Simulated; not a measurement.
# SrAg4As2, PBE: a self-consistent calculation at fixed positions

Program: an electronic-structure code (development build), plane waves with its own PAW datasets. The cell is a known structure type with other elements put in, at an estimated volume. It was generated, and needn't be a real material.

## Input

Lengths are in Å, energies in eV and positions fractional. Keys for the starting density, mixing and convergence are left out.

```yaml
crystal:
  lattice:
    - [4.589552, 0.0, 0.0]
    - [-2.294776, 3.974671, 0.0]
    - [0.0, -2.649778, 8.07751]
  atoms:
    - { symbol: Sr, position: [0.0, 0.0, 0.0] }
    - { symbol: Ag, position: [0.14193, 0.28386, 0.42579] }
    - { symbol: Ag, position: [0.85807, 0.71614, 0.57421] }
    - { symbol: Ag, position: [0.43502, 0.87004, 0.30506] }
    - { symbol: Ag, position: [0.56498, 0.12996, 0.69494] }
    - { symbol: As, position: [0.25457, 0.50914, 0.76371] }
    - { symbol: As, position: [0.74543, 0.49086, 0.23629] }
kpoints:
  mp_grid: { grid: [5, 5, 3], shift: [0.0, 0.5, 0.5] }
magnetization:
  spin_polarized: false
scf:
  occupations: { method: fermi_dirac }
  lower_state_search: "off"
hamiltonian:
  pseudopotentials: { kind: paw }
  xc: pbe
basis:
  ecutwfc: 420
```

## Result

- Free energy: -43620.9186 eV per cell, -6231.5598 eV per atom (its zero depends on the PAW datasets)
- Energy extrapolated to zero smearing: -43620.9046 eV per cell
- Valence electrons: 116
- k-points at the start of the run: 24
- Spin: not polarised

Electrons near each atom are the smooth valence density's integral over a sphere (radii in Å: Sr 1.40, Ag 1.40, As 1.40). The spheres may overlap, only waves up to 11 Å⁻¹ are summed, and the values aren't ionic charges.

| Atom | Electrons |
|---|---|
| Sr 1 | 8.03 |
| Ag 2 | 18.08 |
| Ag 3 | 18.08 |
| Ag 4 | 18.10 |
| Ag 5 | 18.10 |
| As 6 | 14.03 |
| As 7 | 14.03 |

Long-wave Fourier components of the smooth valence density, as its integral over the cell times exp(-iG·r), in electrons:

| h k l | d, Å | Re | Im |
|---|---|---|---|
| 0 0 1 | 8.078 | -32.8 | 0.00 |
| 0 0 2 | 4.039 | -22.4 | 0.00 |
| 0 1 -1 | 3.922 | -3.23 | 0.00 |
| 1 0 0 | 3.922 | -3.23 | 0.00 |
| 1 -1 0 | 3.922 | -3.23 | 0.00 |
| 0 1 0 | 3.777 | -3.36 | 0.00 |
| 1 0 -1 | 3.777 | -3.37 | 0.00 |
| 1 -1 1 | 3.777 | -3.37 | 0.00 |
| 1 0 1 | 3.323 | 0.11 | 0.00 |
| 1 -1 -1 | 3.323 | 0.11 | 0.00 |
| 0 1 -2 | 3.323 | 0.10 | 0.00 |
| 0 1 1 | 3.073 | 6.95 | 0.00 |
| 1 0 -2 | 3.073 | 6.95 | 0.00 |
| 1 -1 2 | 3.073 | 6.95 | 0.00 |

This state isn't known to be the ground state.
